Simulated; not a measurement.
# SnK2O6H4, r2SCAN: a self-consistent calculation at fixed positions

Program: an electronic-structure code (development build), plane waves with its own PAW datasets. The cell is a known structure type with other elements put in, at an estimated volume. It was generated, and needn't be a real material.

## Input

Lengths are in Å, energies in eV and positions fractional. Keys for the starting density, mixing and convergence are left out.

```yaml
crystal:
  lattice:
    - [0.0, 5.757605, 0.0]
    - [5.757605, 0.0, 0.0]
    - [2.878802, 2.878802, -4.853495]
  atoms:
    - { symbol: Sn, position: [0.5, 0.5, 0.0] }
    - { symbol: K, position: [0.25, 0.75, 0.5] }
    - { symbol: K, position: [0.75, 0.25, 0.5] }
    - { symbol: O, position: [0.3147, 0.3147, 0.3706] }
    - { symbol: O, position: [0.6853, 0.6853, 0.6294] }
    - { symbol: O, position: [0.752, 0.752, 0.0] }
    - { symbol: O, position: [0.752, 0.248, 0.0] }
    - { symbol: O, position: [0.248, 0.248, 0.0] }
    - { symbol: O, position: [0.248, 0.752, 0.0] }
    - { symbol: H, position: [0.874797, 0.874797, 0.0] }
    - { symbol: H, position: [0.874797, 0.125203, 0.0] }
    - { symbol: H, position: [0.125203, 0.125203, 0.0] }
    - { symbol: H, position: [0.125203, 0.874797, 0.0] }
kpoints:
  mp_grid: { grid: [4, 4, 4], shift: [0.0, 0.0, 0.0] }
magnetization:
  spin_polarized: false
scf:
  occupations: { method: fermi_dirac, width: 0.0141 }
  lower_state_search: "off"
hamiltonian:
  pseudopotentials: { kind: paw }
  xc: r2scan
basis:
  ecutwfc: 500
```

## Result

- Free energy: -12593.9681 eV per cell, -968.7668 eV per atom (its zero depends on the PAW datasets)
- Energy extrapolated to zero smearing: -12593.9612 eV per cell
- Valence electrons: 72
- k-points at the start of the run: 13
- Spin: not polarised

Electrons near each atom are the smooth valence density's integral over a sphere (radii in Å: Sn 1.40, K 1.40, O 0.95, H 0.66). The spheres may overlap, only waves up to 11 Å⁻¹ are summed, and the values aren't ionic charges.

| Atom | Electrons |
|---|---|
| Sn 1 | 13.47 |
| K 2 | 7.81 |
| K 3 | 7.81 |
| O 4 | 5.66 |
| O 5 | 5.66 |
| O 6 | 5.79 |
| O 7 | 5.79 |
| O 8 | 5.79 |
| O 9 | 5.79 |
| H 10 | 0.99 |
| H 11 | 0.99 |
| H 12 | 0.99 |
| H 13 | 0.99 |

Long-wave Fourier components of the smooth valence density, as its integral over the cell times exp(-iG·r), in electrons:

| h k l | d, Å | Re | Im |
|---|---|---|---|
| 0 1 0 | 4.952 | -12.9 | 0.00 |
| 0 1 1 | 4.952 | -12.9 | 0.00 |
| 1 0 0 | 4.952 | -12.9 | 0.00 |
| 1 0 1 | 4.952 | -12.9 | 0.00 |
| 0 0 1 | 4.854 | 14.1 | 0.00 |
| 1 1 1 | 4.071 | 8.83 | 0.00 |
| 1 -1 0 | 4.071 | 8.83 | 0.00 |
| 1 1 0 | 3.119 | 13.2 | 0.00 |
| 1 1 2 | 3.119 | 13.2 | 0.00 |
| 1 -1 1 | 3.119 | 13.2 | 0.00 |
| 1 -1 -1 | 3.119 | 13.2 | 0.00 |
| 0 2 1 | 2.879 | 8.61 | 0.00 |
| 2 0 1 | 2.879 | 8.61 | 0.00 |
| 0 1 2 | 2.821 | 2.06 | 0.00 |

This state isn't known to be the ground state.
